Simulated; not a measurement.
# Lu2Br2O2, PBE: a self-consistent calculation at fixed positions

Program: an electronic-structure code (development build), plane waves with its own PAW datasets. The cell is a known structure type with other elements put in, at an estimated volume. It was generated, and needn't be a real material.

## Input

Lengths are in Å, energies in eV and positions fractional. Keys for the starting density, mixing and convergence are left out.

```yaml
crystal:
  lattice:
    - [3.641221, 0.0, 0.0]
    - [0.0, 3.641221, 0.0]
    - [0.0, 0.0, 8.671551]
  atoms:
    - { symbol: Lu, position: [0.75, 0.75, 0.38386] }
    - { symbol: Lu, position: [0.25, 0.25, 0.61614] }
    - { symbol: Br, position: [0.25, 0.25, 0.17918] }
    - { symbol: Br, position: [0.75, 0.75, 0.82082] }
    - { symbol: O, position: [0.75, 0.25, 0.5] }
    - { symbol: O, position: [0.25, 0.75, 0.5] }
kpoints:
  mp_grid: { grid: [5, 5, 2], shift: [0.5, 0.5, 0.5] }
magnetization:
  spin_polarized: false
scf:
  occupations: { method: fermi_dirac }
  lower_state_search: "off"
hamiltonian:
  pseudopotentials: { kind: paw }
  xc: pbe
basis:
  ecutwfc: 420
```

## Result

- Free energy: -36177.2621 eV per cell, -6029.5437 eV per atom (its zero depends on the PAW datasets)
- Energy extrapolated to zero smearing: -36177.2621 eV per cell
- Valence electrons: 76
- k-points at the start of the run: 6
- Spin: not polarised

Electrons near each atom are the smooth valence density's integral over a sphere (radii in Å: Lu 1.40, Br 1.40, O 0.95). The spheres may overlap, only waves up to 11 Å⁻¹ are summed, and the values aren't ionic charges.

| Atom | Electrons |
|---|---|
| Lu 1 | 23.41 |
| Lu 2 | 23.41 |
| Br 3 | 6.13 |
| Br 4 | 6.13 |
| O 5 | 5.93 |
| O 6 | 5.93 |

Long-wave Fourier components of the smooth valence density, as its integral over the cell times exp(-iG·r), in electrons:

| h k l | d, Å | Re | Im |
|---|---|---|---|
| 0 0 1 | 8.672 | -41.3 | 0.00 |
| 0 0 2 | 4.336 | 9.44 | 0.00 |
| 0 1 1 | 3.357 | 18.0 | 0.00 |
| 0 1 -1 | 3.357 | -18.0 | 0.00 |
| 1 0 1 | 3.357 | 18.0 | 0.00 |
| 1 0 -1 | 3.357 | -18.0 | 0.00 |
| 0 0 3 | 2.890 | 5.55 | 0.00 |
| 0 1 2 | 2.788 | -36.6 | 0.00 |
| 0 1 -2 | 2.788 | 36.6 | 0.00 |
| 1 0 2 | 2.788 | -36.6 | 0.00 |
| 1 0 -2 | 2.788 | 36.6 | 0.00 |
| 1 1 0 | 2.575 | -27.1 | 0.00 |
| 1 -1 0 | 2.575 | 27.1 | 0.00 |
| 1 1 1 | 2.468 | 13.2 | 0.00 |

This state isn't known to be the ground state.
